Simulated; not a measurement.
# HgTm, a composed functional: a self-consistent calculation at fixed positions

Program: an electronic-structure code (development build), plane waves with its own PAW datasets. The cell is a known structure type with other elements put in, at an estimated volume. It was generated, and needn't be a real material.

## Input

Lengths are in Å, energies in eV and positions fractional. Keys for the starting density, mixing and convergence are left out.

```yaml
crystal:
  lattice:
    - [3.721861, 0.0, 0.0]
    - [0.0, 3.721861, 0.0]
    - [0.0, 0.0, 3.721861]
  atoms:
    - { symbol: Hg, position: [0.0, 0.0, 0.0] }
    - { symbol: Tm, position: [0.5, 0.5, 0.5] }
kpoints:
  mp_grid: { grid: [5, 5, 5], shift: [0.0, 0.0, 0.0] }
magnetization:
  spin_polarized: false
scf:
  occupations: { method: fermi_dirac, width: 0.0418 }
  lower_state_search: "off"
hamiltonian:
  pseudopotentials: { kind: paw }
  xc: { exchange: { pbe: 0.88, slater: 0.12 }, correlation: pbe }
basis:
  ecutwfc: 420
```

## Result

- Free energy: -26642.4925 eV per cell, -13321.2463 eV per atom (its zero depends on the PAW datasets)
- Energy extrapolated to zero smearing: -26642.4354 eV per cell
- Valence electrons: 43
- k-points at the start of the run: 10
- Spin: not polarised

Electrons near each atom are the smooth valence density's integral over a sphere (radii in Å: Hg 1.40, Tm 1.40). The spheres may overlap, only waves up to 11 Å⁻¹ are summed, and the values aren't ionic charges.

| Atom | Electrons |
|---|---|
| Hg 1 | 18.68 |
| Tm 2 | 20.88 |

Long-wave Fourier components of the smooth valence density, as its integral over the cell times exp(-iG·r), in electrons:

| h k l | d, Å | Re | Im |
|---|---|---|---|
| 0 0 1 | 3.722 | -2.98 | 0.00 |
| 0 1 0 | 3.722 | -2.98 | 0.00 |
| 1 0 0 | 3.722 | -2.98 | 0.00 |
| 0 1 1 | 2.632 | 25.6 | 0.00 |
| 0 1 -1 | 2.632 | 25.6 | 0.00 |
| 1 0 1 | 2.632 | 25.6 | 0.00 |
| 1 0 -1 | 2.632 | 25.6 | 0.00 |
| 1 1 0 | 2.632 | 25.6 | 0.00 |
| 1 -1 0 | 2.632 | 25.6 | 0.00 |
| 1 1 1 | 2.149 | -4.01 | 0.00 |
| 1 1 -1 | 2.149 | -4.01 | 0.00 |
| 1 -1 1 | 2.149 | -4.01 | 0.00 |
| 1 -1 -1 | 2.149 | -4.01 | 0.00 |
| 0 0 2 | 1.861 | 17.7 | 0.00 |

This state isn't known to be the ground state.
